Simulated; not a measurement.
# K2OsBr6, r2SCAN: a self-consistent calculation at fixed positions

Program: an electronic-structure code (development build), plane waves with its own PAW datasets. The cell is strained, with displaced atoms. It was generated, and needn't be a real material.

## Input

Lengths are in Å, energies in eV and positions fractional. Keys for the starting density, mixing and convergence are left out.

```yaml
crystal:
  lattice:
    - [-0.340108, 5.197303, 5.152709]
    - [5.11078, -0.341698, 5.1543]
    - [4.901744, 4.989858, -0.132662]
  atoms:
    - { symbol: K, position: [0.238262, 0.269218, 0.225954] }
    - { symbol: K, position: [0.773482, 0.754014, 0.72523] }
    - { symbol: Os, position: [0.965523, 0.016319, 0.987478] }
    - { symbol: Br, position: [0.783287, 0.225353, 0.230797] }
    - { symbol: Br, position: [0.244868, 0.764695, 0.251476] }
    - { symbol: Br, position: [0.253524, 0.728804, 0.741787] }
    - { symbol: Br, position: [0.778785, 0.25462, 0.746038] }
    - { symbol: Br, position: [0.258872, 0.242599, 0.752291] }
    - { symbol: Br, position: [0.7355, 0.777116, 0.256298] }
kpoints:
  mp_grid: { grid: [3, 3, 3], shift: [0.0, 0.0, 0.5] }
magnetization:
  spin_polarized: false
scf:
  occupations: { method: gaussian, width: 0.2666 }
  lower_state_search: "off"
hamiltonian:
  pseudopotentials: { kind: paw }
  xc: r2scan
basis:
  ecutwfc: 500
```

## Result

- Free energy: -31247.5765 eV per cell, -3471.9529 eV per atom (its zero depends on the PAW datasets)
- Energy extrapolated to zero smearing: -31247.4070 eV per cell
- Valence electrons: 76
- k-points at the start of the run: 14
- Spin: not polarised

Electrons near each atom are the smooth valence density's integral over a sphere (radii in Å: K 1.40, Os 1.40, Br 1.40). The spheres may overlap, only waves up to 11 Å⁻¹ are summed, and the values aren't ionic charges.

| Atom | Electrons |
|---|---|
| K 1 | 7.79 |
| K 2 | 7.79 |
| Os 3 | 14.73 |
| Br 4 | 6.22 |
| Br 5 | 6.04 |
| Br 6 | 6.03 |
| Br 7 | 6.25 |
| Br 8 | 6.05 |
| Br 9 | 6.12 |

Long-wave Fourier components of the smooth valence density, as the integral over the cell of the density times exp(-iG·r), in electrons:

| h k l | d, Å | Re | Im |
|---|---|---|---|
| 1 0 0 | 6.232 | 16.5 | 2.37 |
| 0 1 0 | 6.232 | 14.7 | -1.30 |
| 0 0 1 | 5.909 | 13.5 | 1.08 |
| 1 1 1 | 5.711 | 12.8 | 2.19 |
| 1 0 1 | 5.241 | 9.05 | 2.44 |
| 1 1 0 | 5.217 | 9.15 | 2.40 |
| 0 1 1 | 5.154 | 9.43 | -5.28 |
| 1 -1 0 | 3.885 | 14.4 | 6.84 |
| 0 1 -1 | 3.750 | 14.2 | -3.37 |
| 1 0 -1 | 3.717 | 14.3 | -0.12 |
| 2 1 1 | 3.647 | 13.6 | 6.30 |
| 1 2 1 | 3.617 | 14.6 | -1.74 |
| 1 1 2 | 3.495 | 13.7 | 3.73 |
| 1 -1 1 | 3.268 | 11.4 | 4.15 |

This state isn't known to be the ground state.
